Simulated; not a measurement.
# Rb4Te6Si2B, PBEsol: a self-consistent calculation at fixed positions

Program: an electronic-structure code (development build), plane waves with its own PAW datasets. The cell is a crystal's, with a point defect. It was generated, and needn't be a real material.

## Input

Lengths are in Å, energies in eV and positions fractional. Keys for the starting density, mixing and convergence are left out.

```yaml
crystal:
  lattice:
    - [-0.027524, 7.164834, 0.015037]
    - [6.981254, -3.608943, 0.004007]
    - [-1.215867, 3.569872, -8.188332]
  atoms:
    - { symbol: Rb, position: [0.587968, 0.797768, 0.64655] }
    - { symbol: Rb, position: [0.402742, 0.203603, 0.367377] }
    - { symbol: Rb, position: [0.816253, 0.429263, 0.816677] }
    - { symbol: Rb, position: [0.202448, 0.582946, 0.186926] }
    - { symbol: Te, position: [0.127298, 0.835453, 0.604295] }
    - { symbol: Te, position: [0.898501, 0.172538, 0.41046] }
    - { symbol: Te, position: [0.293107, 0.354302, 0.774359] }
    - { symbol: Te, position: [0.708691, 0.634428, 0.208992] }
    - { symbol: Te, position: [0.234206, 0.998526, 0.008784] }
    - { symbol: Te, position: [0.761328, 0.999744, 0.00109] }
    - { symbol: Si, position: [0.118924, 0.039395, 0.821266] }
    - { symbol: Si, position: [0.893852, 0.957529, 0.172955] }
    - { symbol: B, position: [0.628941, 0.876129, 0.344762] }
kpoints:
  mp_grid: { grid: [3, 3, 3], shift: [0.5, 0.0, 0.0] }
magnetization:
  spin_polarized: false
scf:
  occupations: { method: fermi_dirac, width: 0.0329 }
  lower_state_search: "off"
hamiltonian:
  pseudopotentials: { kind: paw }
  xc: pbesol
basis:
  ecutwfc: 420
```

## Result

- Free energy: -55670.9524 eV per cell, -4282.3810 eV per atom (its zero depends on the PAW datasets)
- Energy extrapolated to zero smearing: -55670.9372 eV per cell
- Valence electrons: 143
- k-points at the start of the run: 14
- Spin: not polarised

Electrons near each atom are the smooth valence density's integral over a sphere (radii in Å: Rb 1.40, Te 1.40, Si 1.40, B 1.15). The spheres may overlap, only waves up to 11 Å⁻¹ are summed, and the values aren't ionic charges.

| Atom | Electrons |
|---|---|
| Rb 1 | 7.50 |
| Rb 2 | 7.50 |
| Rb 3 | 7.47 |
| Rb 4 | 7.47 |
| Te 5 | 14.46 |
| Te 6 | 14.35 |
| Te 7 | 14.36 |
| Te 8 | 14.44 |
| Te 9 | 14.55 |
| Te 10 | 14.47 |
| Si 11 | 4.43 |
| Si 12 | 4.74 |
| B 13 | 2.90 |

Long-wave Fourier components of the smooth valence density, as its integral over the cell times exp(-iG·r), in electrons:

| h k l | d, Å | Re | Im |
|---|---|---|---|
| 0 0 1 | 8.194 | 8.88 | -1.24 |
| 0 1 0 | 6.892 | 23.3 | 1.54 |
| 1 -1 1 | 6.077 | 13.7 | -3.54 |
| 1 0 0 | 6.056 | 11.5 | -0.70 |
| 1 -1 0 | 5.819 | 20.1 | 1.93 |
| 1 0 1 | 5.773 | 18.7 | 3.02 |
| 0 1 -1 | 5.703 | 1.17 | 2.60 |
| 0 1 1 | 4.930 | 11.2 | 0.62 |
| 1 0 -1 | 4.291 | -24.0 | 0.59 |
| 1 -1 2 | 4.287 | -27.5 | 0.14 |
| 0 0 2 | 4.097 | -2.74 | -2.41 |
| 1 -1 -1 | 4.023 | 1.46 | -1.62 |
| 1 0 2 | 3.999 | 4.04 | 1.33 |
| 1 -2 1 | 3.885 | 6.23 | -3.46 |

This state isn't known to be the ground state.
